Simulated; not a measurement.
# IrO6Ba2Sr, r2SCAN: a self-consistent calculation at fixed positions

Program: an electronic-structure code (development build), plane waves with its own PAW datasets. The cell is strained, with displaced atoms. It was generated, and needn't be a real material.

## Input

Lengths are in Å, energies in eV and positions fractional. Keys for the starting density, mixing and convergence are left out.

```yaml
crystal:
  lattice:
    - [5.997103, -0.073092, -0.004044]
    - [2.891331, 5.102092, -0.127106]
    - [2.930619, 1.541897, 4.968547]
  atoms:
    - { symbol: Ir, position: [0.47444, 0.474638, 0.522788] }
    - { symbol: O, position: [0.722659, 0.731877, 0.277713] }
    - { symbol: O, position: [0.273074, 0.721227, 0.708273] }
    - { symbol: O, position: [0.729034, 0.241885, 0.74665] }
    - { symbol: O, position: [0.288827, 0.288786, 0.737798] }
    - { symbol: O, position: [0.261495, 0.731893, 0.271227] }
    - { symbol: O, position: [0.716761, 0.266671, 0.265442] }
    - { symbol: Ba, position: [0.280721, 0.218212, 0.247052] }
    - { symbol: Ba, position: [0.737072, 0.746372, 0.748513] }
    - { symbol: Sr, position: [0.999936, 0.966488, 0.024985] }
kpoints:
  mp_grid: { grid: [4, 4, 4], shift: [0.5, 0.0, 0.0] }
magnetization:
  spin_polarized: false
scf:
  occupations: { method: fermi_dirac }
  lower_state_search: "off"
hamiltonian:
  pseudopotentials: { kind: paw }
  xc: r2scan
basis:
  ecutwfc: 500
```

## Result

- Free energy: -30848.5027 eV per cell, -3084.8503 eV per atom (its zero depends on the PAW datasets)
- Energy extrapolated to zero smearing: -30848.3895 eV per cell
- Valence electrons: 83
- k-points at the start of the run: 32
- Spin: not polarised

Electrons near each atom are the smooth valence density's integral over a sphere (radii in Å: Ir 1.40, O 0.95, Ba 1.40, Sr 1.40). The spheres may overlap, only waves up to 11 Å⁻¹ are summed, and the values aren't ionic charges.

| Atom | Electrons |
|---|---|
| Ir 1 | 17.50 |
| O 2 | 5.67 |
| O 3 | 5.81 |
| O 4 | 5.64 |
| O 5 | 6.02 |
| O 6 | 5.69 |
| O 7 | 5.71 |
| Ba 8 | 7.34 |
| Ba 9 | 7.32 |
| Sr 10 | 8.45 |

Long-wave Fourier components of the smooth valence density, as its integral over the cell times exp(-iG·r), in electrons:

| h k l | d, Å | Re | Im |
|---|---|---|---|
| 0 0 1 | 5.008 | -10.3 | 0.52 |
| 0 1 0 | 4.934 | -8.88 | -0.31 |
| 1 0 0 | 4.930 | -13.0 | -1.79 |
| 1 1 1 | 4.784 | -11.3 | -1.59 |
| 1 0 1 | 4.343 | 18.4 | 0.27 |
| 1 1 0 | 4.286 | 18.7 | 7.58 |
| 0 1 1 | 4.140 | 19.1 | -2.90 |
| 0 1 -1 | 3.107 | 12.6 | 3.86 |
| 1 0 -1 | 3.028 | 12.8 | 4.27 |
| 1 -1 0 | 3.015 | 12.3 | -1.32 |
| 2 1 1 | 2.997 | 12.6 | 5.89 |
| 1 1 2 | 2.978 | 12.5 | -3.37 |
| 1 2 1 | 2.929 | 12.1 | 6.82 |
| 1 -1 1 | 2.631 | -5.97 | -0.35 |

This state isn't known to be the ground state.
